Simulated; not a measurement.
# Hg4Br4S4Cu4, PBE: a self-consistent calculation at fixed positions

Program: an electronic-structure code (development build), plane waves with its own PAW datasets. The cell matches entry 1535021 of the Crystallography Open Database, at 1.042 times its volume per atom.

## Input

Lengths are in Å, energies in eV and positions fractional. Keys for the starting density, mixing and convergence are left out.

```yaml
crystal:
  lattice:
    - [10.146857, 0.0, 0.0]
    - [0.0, 9.310308, 0.0]
    - [0.0, 0.0, 4.195012]
  atoms:
    - { symbol: Hg, position: [0.25, 0.22347, 0.5] }
    - { symbol: Hg, position: [0.75, 0.77653, 0.5] }
    - { symbol: Br, position: [0.25, 0.9779, 0.0] }
    - { symbol: Br, position: [0.75, 0.0221, 0.0] }
    - { symbol: Hg, position: [0.5, 0.5, 0.5] }
    - { symbol: Hg, position: [0.0, 0.5, 0.5] }
    - { symbol: S, position: [0.4852, 0.2428, 0.5] }
    - { symbol: S, position: [0.5148, 0.7572, 0.5] }
    - { symbol: S, position: [0.9852, 0.7572, 0.5] }
    - { symbol: S, position: [0.0148, 0.2428, 0.5] }
    - { symbol: Br, position: [0.25, 0.5371, 0.0] }
    - { symbol: Br, position: [0.75, 0.4629, 0.0] }
    - { symbol: Cu, position: [0.5758, 0.2064, 0.0] }
    - { symbol: Cu, position: [0.4242, 0.7936, 0.0] }
    - { symbol: Cu, position: [0.0758, 0.7936, 0.0] }
    - { symbol: Cu, position: [0.9242, 0.2064, 0.0] }
kpoints:
  mp_grid: { grid: [2, 2, 4], shift: [0.5, 0.0, 0.5] }
magnetization:
  spin_polarized: false
scf:
  occupations: { method: fermi_dirac }
  lower_state_search: "off"
hamiltonian:
  pseudopotentials: { kind: paw }
  xc: pbe
basis:
  ecutwfc: 420
```

## Result

- Free energy: -96499.9576 eV per cell, -6031.2473 eV per atom (its zero depends on the PAW datasets)
- Energy extrapolated to zero smearing: -96499.9568 eV per cell
- Valence electrons: 208
- k-points at the start of the run: 4
- Spin: not polarised

Electrons near each atom are the smooth valence density's integral over a sphere (radii in Å: Hg 1.40, Br 1.40, S 1.32, Cu 1.40). The spheres may overlap, only waves up to 11 Å⁻¹ are summed, and the values aren't ionic charges.

| Atom | Electrons |
|---|---|
| Hg 1 | 18.62 |
| Hg 2 | 18.62 |
| Br 3 | 6.13 |
| Br 4 | 6.13 |
| Hg 5 | 18.56 |
| Hg 6 | 18.56 |
| S 7 | 5.44 |
| S 8 | 5.44 |
| S 9 | 5.44 |
| S 10 | 5.44 |
| Br 11 | 6.01 |
| Br 12 | 6.01 |
| Cu 13 | 18.44 |
| Cu 14 | 18.44 |
| Cu 15 | 18.44 |
| Cu 16 | 18.44 |

Long-wave Fourier components of the smooth valence density, as the integral over the cell of the density times exp(-iG·r), in electrons:

| h k l | d, Å | Re | Im |
|---|---|---|---|
| 0 1 0 | 9.310 | -10.4 | 0.00 |
| 1 1 0 | 6.860 | -1.39 | 0.00 |
| 1 -1 0 | 6.860 | 1.39 | 0.00 |
| 2 0 0 | 5.073 | 36.5 | 0.00 |
| 0 2 0 | 4.655 | -54.2 | 0.00 |
| 2 1 0 | 4.455 | -25.8 | 0.00 |
| 2 -1 0 | 4.455 | -25.8 | 0.00 |
| 1 2 0 | 4.231 | 3.87 | 0.00 |
| 1 -2 0 | 4.231 | -3.87 | 0.00 |
| 0 0 1 | 4.195 | 6.11 | 0.00 |
| 0 1 1 | 3.825 | 41.2 | 0.00 |
| 0 1 -1 | 3.825 | 41.2 | 0.00 |
| 1 1 1 | 3.579 | 59.4 | 0.00 |
| 1 1 -1 | 3.579 | 59.4 | 0.00 |

This state isn't known to be the ground state.
